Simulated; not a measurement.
# Nd4S8Cu4, a composed functional: a self-consistent calculation at fixed positions

Program: an electronic-structure code (development build), plane waves with its own PAW datasets. The cell is strained, with displaced atoms. It was generated, and needn't be a real material.

## Input

Lengths are in Å, energies in eV and positions fractional. Keys for the starting density, mixing and convergence are left out.

```yaml
crystal:
  lattice:
    - [6.611293, 0.081271, -0.140918]
    - [0.089442, 7.067643, -0.082857]
    - [-1.173801, -0.090601, 6.803609]
  atoms:
    - { symbol: Nd, position: [0.828047, 0.062191, 0.248696] }
    - { symbol: Nd, position: [0.182202, 0.52609, 0.31172] }
    - { symbol: Nd, position: [0.180996, 0.962601, 0.759116] }
    - { symbol: Nd, position: [0.81003, 0.473333, 0.695636] }
    - { symbol: S, position: [0.393816, 0.594659, 0.717257] }
    - { symbol: S, position: [0.619881, 0.110887, 0.799737] }
    - { symbol: S, position: [0.580476, 0.37823, 0.261915] }
    - { symbol: S, position: [0.470678, 0.89296, 0.234236] }
    - { symbol: Cu, position: [0.442678, 0.119833, 0.465157] }
    - { symbol: Cu, position: [0.561967, 0.654732, 0.046054] }
    - { symbol: Cu, position: [0.633388, 0.850501, 0.58473] }
    - { symbol: Cu, position: [0.401982, 0.325792, 0.937218] }
    - { symbol: S, position: [0.100301, 0.214767, 0.458228] }
    - { symbol: S, position: [0.912815, 0.732546, 0.019368] }
    - { symbol: S, position: [0.942515, 0.720743, 0.486594] }
    - { symbol: S, position: [0.077385, 0.31456, 0.003501] }
kpoints:
  mp_grid: { grid: [3, 3, 3], shift: [0.5, 0.5, 0.5] }
magnetization:
  spin_polarized: false
scf:
  occupations: { method: fermi_dirac, width: 0.0886 }
  lower_state_search: standard
hamiltonian:
  pseudopotentials: { kind: paw }
  xc: { exchange: r2scan, correlation: pbesol }
basis:
  ecutwfc: 500
```

## Result

- Free energy: -63246.6045 eV per cell, -3952.9128 eV per atom (its zero depends on the PAW datasets)
- Energy extrapolated to zero smearing: -63246.0173 eV per cell
- Valence electrons: 180
- k-points at the start of the run: 14
- Spin: not polarised

Electrons near each atom are the smooth valence density's integral over a sphere (radii in Å: Nd 1.40, S 1.32, Cu 1.40). The spheres may overlap, only waves up to 11 Å⁻¹ are summed, and the values aren't ionic charges.

| Atom | Electrons |
|---|---|
| Nd 1 | 11.67 |
| Nd 2 | 11.64 |
| Nd 3 | 11.47 |
| Nd 4 | 11.52 |
| S 5 | 5.45 |
| S 6 | 5.44 |
| S 7 | 5.48 |
| S 8 | 5.54 |
| Cu 9 | 18.73 |
| Cu 10 | 18.64 |
| Cu 11 | 18.56 |
| Cu 12 | 18.68 |
| S 13 | 5.76 |
| S 14 | 5.43 |
| S 15 | 5.64 |
| S 16 | 5.54 |

Long-wave Fourier components of the smooth valence density, as its integral over the cell times exp(-iG·r), in electrons:

| h k l | d, Å | Re | Im |
|---|---|---|---|
| 0 1 0 | 7.065 | 1.96 | -1.02 |
| 0 0 1 | 6.776 | -5.88 | 4.19 |
| 1 0 0 | 6.490 | -39.8 | 4.33 |
| 1 0 -1 | 5.209 | -4.99 | -1.33 |
| 0 1 -1 | 4.946 | -26.2 | -3.36 |
| 0 1 1 | 4.836 | -32.4 | -0.02 |
| 1 1 0 | 4.829 | -27.3 | 6.41 |
| 1 -1 0 | 4.731 | 18.1 | 4.08 |
| 1 0 1 | 4.296 | -5.68 | -9.51 |
| 1 1 -1 | 4.262 | 13.9 | 0.46 |
| 1 -1 -1 | 4.127 | 10.5 | -1.67 |
| 1 -1 1 | 3.672 | 47.6 | 7.51 |
| 1 1 1 | 3.669 | 39.6 | -8.76 |
| 0 2 0 | 3.532 | -0.27 | -5.22 |

This state isn't known to be the ground state.
